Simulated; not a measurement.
# S4Tb2PbO3Zr, LDA +U: a self-consistent calculation at fixed positions

Program: an electronic-structure code (development build), plane waves with its own PAW datasets. The cell is a stack of two films. It was generated, and needn't be a real material.

## Input

Lengths are in Å, energies in eV and positions fractional. Keys for the starting density, mixing and convergence are left out.

```yaml
crystal:
  lattice:
    - [4.149779, 0.038012, 0.006295]
    - [-0.040547, -4.146225, 0.023797]
    - [0.019532, -0.07385, 12.833095]
  atoms:
    - { symbol: S, position: [0.949998, 0.352548, 0.520204] }
    - { symbol: S, position: [0.447396, 0.834766, 0.532882] }
    - { symbol: S, position: [0.957121, 0.790722, 0.302608] }
    - { symbol: S, position: [0.42497, 0.332772, 0.131057] }
    - { symbol: Tb, position: [0.957407, 0.848745, 0.098238], spin: 6.0 }
    - { symbol: Tb, position: [0.389994, 0.346689, 0.364531], spin: 6.0 }
    - { symbol: Pb, position: [0.840565, 0.778505, 0.900553] }
    - { symbol: O, position: [0.908878, 0.149372, 0.729435] }
    - { symbol: O, position: [0.377772, 0.734634, 0.736819] }
    - { symbol: O, position: [0.382349, 0.248324, 0.902043] }
    - { symbol: Zr, position: [0.39091, 0.190759, 0.73478] }
kpoints:
  mp_grid: { grid: [4, 4, 2], shift: [0.0, 0.5, 0.5] }
magnetization:
  spin_polarized: true
scf:
  occupations: { method: gaussian, width: 0.0388 }
hamiltonian:
  pseudopotentials: { kind: paw }
  xc: lda
  hubbard:
    projectors: all-electron-ortho-atomic
    sites:
      - { species: Tb, l: f, u_eff: 3.19 }
      - { species: O, l: p, u_eff: 6.76 }
total_charge: 1
basis:
  ecutwfc: 420
```

## Result

- Free energy: -40297.2986 eV per cell, -3663.3908 eV per atom (its zero depends on the PAW datasets)
- Energy extrapolated to zero smearing: -40297.2961 eV per cell
- Valence electrons: 105
- k-points at the start of the run: 16
- Spin: collinear
- Total spin moment of the cell: about 11.6 μB

Electrons near each atom are the smooth valence density's integral over a sphere (radii in Å: S 1.32, Tb 1.40, Pb 1.40, O 0.95, Zr 1.40). The spheres may overlap, only waves up to 11 Å⁻¹ are summed, and the values aren't ionic charges. The spin moments are the program's own, from other spheres that don't overlap.

| Atom | Electrons | Spin moment, μB |
|---|---|---|
| S 1 | 4.92 | -0.10 |
| S 2 | 4.88 | -0.08 |
| S 3 | 5.27 | -0.06 |
| S 4 | 5.20 | -0.04 |
| Tb 5 | 16.68 | 5.91 |
| Tb 6 | 16.57 | 5.94 |
| Pb 7 | 11.75 | 0.01 |
| O 8 | 5.71 | -0.05 |
| O 9 | 5.75 | -0.06 |
| O 10 | 5.54 | -0.01 |
| Zr 11 | 10.29 | 0.01 |

Long-wave Fourier components of the smooth valence density, as its integral over the cell times exp(-iG·r), in electrons:

| h k l | d, Å | Re | Im |
|---|---|---|---|
| 0 0 1 | 12.832 | 6.94 | 2.39 |
| 0 0 2 | 6.416 | -7.15 | 7.97 |
| 0 0 3 | 4.277 | 2.56 | -21.5 |
| 1 0 0 | 4.149 | -0.99 | -7.32 |
| 0 1 0 | 4.146 | 6.03 | -1.52 |
| 0 1 1 | 3.958 | 13.5 | 24.8 |
| 1 0 1 | 3.952 | 13.5 | 5.65 |
| 1 0 -1 | 3.944 | 16.9 | 16.4 |
| 0 1 -1 | 3.932 | 8.75 | 8.50 |
| 0 1 2 | 3.500 | 9.46 | -3.33 |
| 1 0 2 | 3.489 | 12.8 | -6.96 |
| 1 0 -2 | 3.479 | 3.09 | 22.3 |
| 0 1 -2 | 3.464 | -13.0 | 20.4 |
| 0 0 4 | 3.208 | -14.2 | -2.02 |

This state isn't known to be the ground state. An open f shell has many self-consistent states, and a run often ends in a higher one.
